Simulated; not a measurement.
# Rb, a composed functional: a self-consistent calculation at fixed positions

Program: an electronic-structure code (development build), plane waves with its own PAW datasets. The cell is a known structure type with other elements put in, at an estimated volume. It was generated, and needn't be a real material.

## Input

Lengths are in Å, energies in eV and positions fractional. Keys for the starting density, mixing and convergence are left out.

```yaml
crystal:
  lattice:
    - [0.0, 3.276638, 3.276638]
    - [3.276638, 0.0, 3.276638]
    - [3.276638, 3.276638, 0.0]
  atoms:
    - { symbol: Rb, position: [0.0, 0.0, 0.0] }
kpoints:
  mp_grid: { grid: [3, 3, 3], shift: [0, 0, 0] }
magnetization:
  spin_polarized: false
scf:
  occupations: { method: fermi_dirac }
hamiltonian:
  pseudopotentials: { kind: paw }
  xc:
    exchange: pbe
    correlation: pbe
    exx: { coeff: 0.271, omega: 0.224 }
basis:
  ecutwfc: 420
```

## Result

The hybrid ran on the mesh above. Its free energy and density were then corrected to a 5×5×5 mesh, by adding the change that a PBE run showed between the two meshes.

- Free energy: -3269.9884 eV per cell, -3269.9884 eV per atom (its zero depends on the PAW datasets)
- Valence electrons: 9
- k-points at the start of the run: 4
- Spin: not polarised

Electrons near each atom are the smooth valence density's integral over a sphere (radii in Å: Rb 1.40). The spheres may overlap, only waves up to 11 Å⁻¹ are summed, and the values aren't ionic charges.

| Atom | Electrons |
|---|---|
| Rb 1 | 7.45 |

Long-wave Fourier components of the smooth valence density, as its integral over the cell times exp(-iG·r), in electrons:

| h k l | d, Å | Re | Im |
|---|---|---|---|
| 0 0 1 | 3.784 | 5.26 | 0.00 |
| 0 1 0 | 3.784 | 5.26 | 0.00 |
| 1 0 0 | 3.784 | 5.26 | 0.00 |
| 1 1 1 | 3.784 | 5.26 | 0.00 |
| 0 1 1 | 3.277 | 4.62 | 0.00 |
| 1 0 1 | 3.277 | 4.62 | 0.00 |
| 1 1 0 | 3.277 | 4.62 | 0.00 |
| 0 1 -1 | 2.317 | 2.72 | 0.00 |
| 1 0 -1 | 2.317 | 2.72 | 0.00 |
| 1 1 2 | 2.317 | 2.72 | 0.00 |
| 1 2 1 | 2.317 | 2.72 | 0.00 |
| 1 -1 0 | 2.317 | 2.72 | 0.00 |
| 2 1 1 | 2.317 | 2.72 | 0.00 |
| 0 1 2 | 1.976 | 1.78 | 0.00 |

This state isn't known to be the ground state.
